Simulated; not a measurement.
# Ba2Sc2O4, PBE0: a self-consistent calculation at fixed positions

Program: an electronic-structure code (development build), plane waves with its own PAW datasets. The cell is a known structure type with other elements put in, at an estimated volume. It was generated, and needn't be a real material.

## Input

Lengths are in Å, energies in eV and positions fractional. Keys for the starting density, mixing and convergence are left out.

```yaml
crystal:
  lattice:
    - [1.800328, 3.118258, 0.0]
    - [-1.800328, 3.118258, 0.0]
    - [0.0, 0.0, 13.794861]
  atoms:
    - { symbol: Ba, position: [0.3333, 0.3334, 0.25] }
    - { symbol: Ba, position: [0.6666, 0.6667, 0.75] }
    - { symbol: Sc, position: [0.0, 0.0, 0.0] }
    - { symbol: Sc, position: [0.0, 0.0, 0.5] }
    - { symbol: O, position: [0.3333, 0.3334, 0.0818] }
    - { symbol: O, position: [0.6666, 0.6667, 0.5818] }
    - { symbol: O, position: [0.3333, 0.3334, 0.4182] }
    - { symbol: O, position: [0.6667, 0.6667, 0.9182] }
kpoints:
  mp_grid: { grid: [4, 4, 1], shift: [0, 0, 0] }
magnetization:
  spin_polarized: false
scf:
  occupations: { method: methfessel_paxton, width: 0.0136 }
hamiltonian:
  pseudopotentials: { kind: paw }
  xc: pbe0
basis:
  ecutwfc: 420
```

## Result

The hybrid ran on the mesh above. Its free energy and density were then corrected to a 6×6×2 mesh, by adding the change that a PBE run showed between the two meshes.

- Free energy: -18456.5403 eV per cell, -2307.0675 eV per atom (its zero depends on the PAW datasets)
- Valence electrons: 66
- k-points at the start of the run: 10
- Spin: not polarised

Electrons near each atom are the smooth valence density's integral over a sphere (radii in Å: Ba 1.40, Sc 1.40, O 0.95). The spheres may overlap, only waves up to 11 Å⁻¹ are summed, and the values aren't ionic charges.

| Atom | Electrons |
|---|---|
| Ba 1 | 7.59 |
| Ba 2 | 7.59 |
| Sc 3 | 9.20 |
| Sc 4 | 9.20 |
| O 5 | 5.66 |
| O 6 | 5.66 |
| O 7 | 5.66 |
| O 8 | 5.66 |

Long-wave Fourier components of the smooth valence density, as its integral over the cell times exp(-iG·r), in electrons:

| h k l | d, Å | Re | Im |
|---|---|---|---|
| 0 0 2 | 6.897 | 15.2 | 0.00 |
| 0 0 4 | 3.449 | 13.3 | 0.00 |
| 0 1 0 | 3.118 | -0.38 | 0.00 |
| 1 0 0 | 3.118 | -0.38 | 0.00 |
| 1 1 0 | 3.118 | -0.46 | 0.00 |
| 1 0 1 | 3.042 | -13.9 | 0.00 |
| 1 0 -1 | 3.042 | 14.0 | 0.00 |
| 0 1 1 | 3.042 | -14.0 | 0.00 |
| 0 1 -1 | 3.042 | 14.0 | 0.00 |
| 1 1 1 | 3.042 | 14.1 | 0.00 |
| 1 1 -1 | 3.042 | -14.1 | 0.00 |
| 1 0 2 | 2.841 | 10.3 | 0.00 |
| 1 0 -2 | 2.841 | 10.3 | 0.00 |
| 0 1 2 | 2.841 | 10.3 | 0.00 |

This state isn't known to be the ground state.
